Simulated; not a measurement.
# Ba2O4, PBE: a self-consistent calculation at fixed positions

Program: an electronic-structure code (development build), plane waves with its own PAW datasets. The cell is strained, with displaced atoms. It was generated, and needn't be a real material.

## Input

Lengths are in Å, energies in eV and positions fractional. Keys for the starting density, mixing and convergence are left out.

```yaml
crystal:
  lattice:
    - [-1.892991, 1.91795, 3.296452]
    - [3.808177, -0.023805, 0.025684]
    - [1.845381, 5.704458, -3.295456]
  atoms:
    - { symbol: Ba, position: [0.975397, 0.961582, 0.988232] }
    - { symbol: Ba, position: [0.489969, 0.987932, 0.496294] }
    - { symbol: O, position: [0.112882, 0.437221, 0.291732] }
    - { symbol: O, position: [0.587095, 0.429948, 0.786154] }
    - { symbol: O, position: [0.396531, 0.60921, 0.193726] }
    - { symbol: O, position: [0.890451, 0.592444, 0.704447] }
kpoints:
  mp_grid: { grid: [5, 5, 3], shift: [0.5, 0.5, 0.5] }
magnetization:
  spin_polarized: false
scf:
  occupations: { method: fermi_dirac }
  lower_state_search: "off"
hamiltonian:
  pseudopotentials: { kind: paw }
  xc: pbe
basis:
  ecutwfc: 420
```

## Result

- Free energy: -14168.5646 eV per cell, -2361.4274 eV per atom (its zero depends on the PAW datasets)
- Energy extrapolated to zero smearing: -14168.5646 eV per cell
- Valence electrons: 44
- k-points at the start of the run: 38
- Spin: not polarised

Electrons near each atom are the smooth valence density's integral over a sphere (radii in Å: Ba 1.40, O 0.95). The spheres may overlap, only waves up to 11 Å⁻¹ are summed, and the values aren't ionic charges.

| Atom | Electrons |
|---|---|
| Ba 1 | 7.45 |
| Ba 2 | 7.44 |
| O 3 | 6.07 |
| O 4 | 6.03 |
| O 5 | 6.07 |
| O 6 | 6.03 |

Long-wave Fourier components of the smooth valence density, as its integral over the cell times exp(-iG·r), in electrons:

| h k l | d, Å | Re | Im |
|---|---|---|---|
| 0 0 1 | 6.604 | 0.16 | 0.55 |
| 1 0 0 | 3.819 | -0.63 | -0.06 |
| 0 1 0 | 3.320 | -7.96 | 3.05 |
| 1 0 -1 | 3.309 | 14.2 | 0.37 |
| 1 -1 0 | 3.305 | 0.16 | 0.06 |
| 1 0 1 | 3.303 | -6.82 | 0.44 |
| 0 0 2 | 3.302 | -7.56 | -0.38 |
| 0 1 1 | 3.293 | 0.37 | 0.88 |
| 1 -1 -1 | 3.281 | -6.31 | -2.11 |
| 0 1 -1 | 2.721 | -0.47 | 0.91 |
| 1 -1 1 | 2.711 | 21.6 | 2.68 |
| 0 1 2 | 2.677 | 21.4 | 0.82 |
| 1 -1 -2 | 2.672 | -0.33 | -0.40 |
| 1 0 -2 | 2.500 | 0.00 | -0.43 |

This state isn't known to be the ground state.
